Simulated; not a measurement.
# Eu, a composed functional: a self-consistent calculation at fixed positions

Program: an electronic-structure code (development build), plane waves with its own PAW datasets. The cell matches entry 9008534 of the Crystallography Open Database, at 1.078 times its volume per atom.

## Input

Lengths are in Å, energies in eV and positions fractional. Keys for the starting density, mixing and convergence are left out.

```yaml
crystal:
  lattice:
    - [-2.333467, 2.333467, 2.333467]
    - [2.333467, -2.333467, 2.333467]
    - [2.333467, 2.333467, -2.333467]
  atoms:
    - { symbol: Eu, position: [0.0, 0.0, 0.0] }
kpoints:
  mp_grid: { grid: [3, 3, 3], shift: [0, 0, 0] }
magnetization:
  spin_polarized: false
scf:
  occupations: { method: fermi_dirac }
hamiltonian:
  pseudopotentials: { kind: paw }
  xc:
    exchange: pbe
    correlation: pbe
    exx: { coeff: 0.377, omega: 0.334 }
basis:
  ecutwfc: 420
```

## Result

The hybrid ran on the mesh above. Its free energy and density were then corrected to a 5×5×5 mesh, by adding the change that a PBE run showed between the two meshes.

- Free energy: -8760.9010 eV per cell, -8760.9010 eV per atom (its zero depends on the PAW datasets)
- Valence electrons: 17
- Spin: not polarised

Electrons near each atom are the smooth valence density's integral over a sphere (radii in Å: Eu 1.40). The spheres may overlap, only waves up to 11 Å⁻¹ are summed, and the values aren't ionic charges.

| Atom | Electrons |
|---|---|
| Eu 1 | 14.35 |

Long-wave Fourier components of the smooth valence density, as its integral over the cell times exp(-iG·r), in electrons:

| h k l | d, Å | Re | Im |
|---|---|---|---|
| 0 0 1 | 3.300 | 10.1 | 0.00 |
| 0 1 0 | 3.300 | 10.1 | 0.00 |
| 0 1 -1 | 3.300 | 10.1 | 0.00 |
| 1 0 0 | 3.300 | 10.1 | 0.00 |
| 1 0 -1 | 3.300 | 10.1 | 0.00 |
| 1 -1 0 | 3.300 | 10.1 | 0.00 |
| 1 1 -1 | 2.333 | 7.37 | 0.00 |
| 1 -1 1 | 2.333 | 7.37 | 0.00 |
| 1 -1 -1 | 2.333 | 7.37 | 0.00 |
| 0 1 1 | 1.905 | 5.40 | 0.00 |
| 0 1 -2 | 1.905 | 5.40 | 0.00 |
| 1 0 1 | 1.905 | 5.39 | 0.00 |
| 1 0 -2 | 1.905 | 5.40 | 0.00 |
| 1 -2 0 | 1.905 | 5.40 | 0.00 |

A later search on this cell and these settings reached a state 340 meV per atom lower, so the state above isn't the ground state.
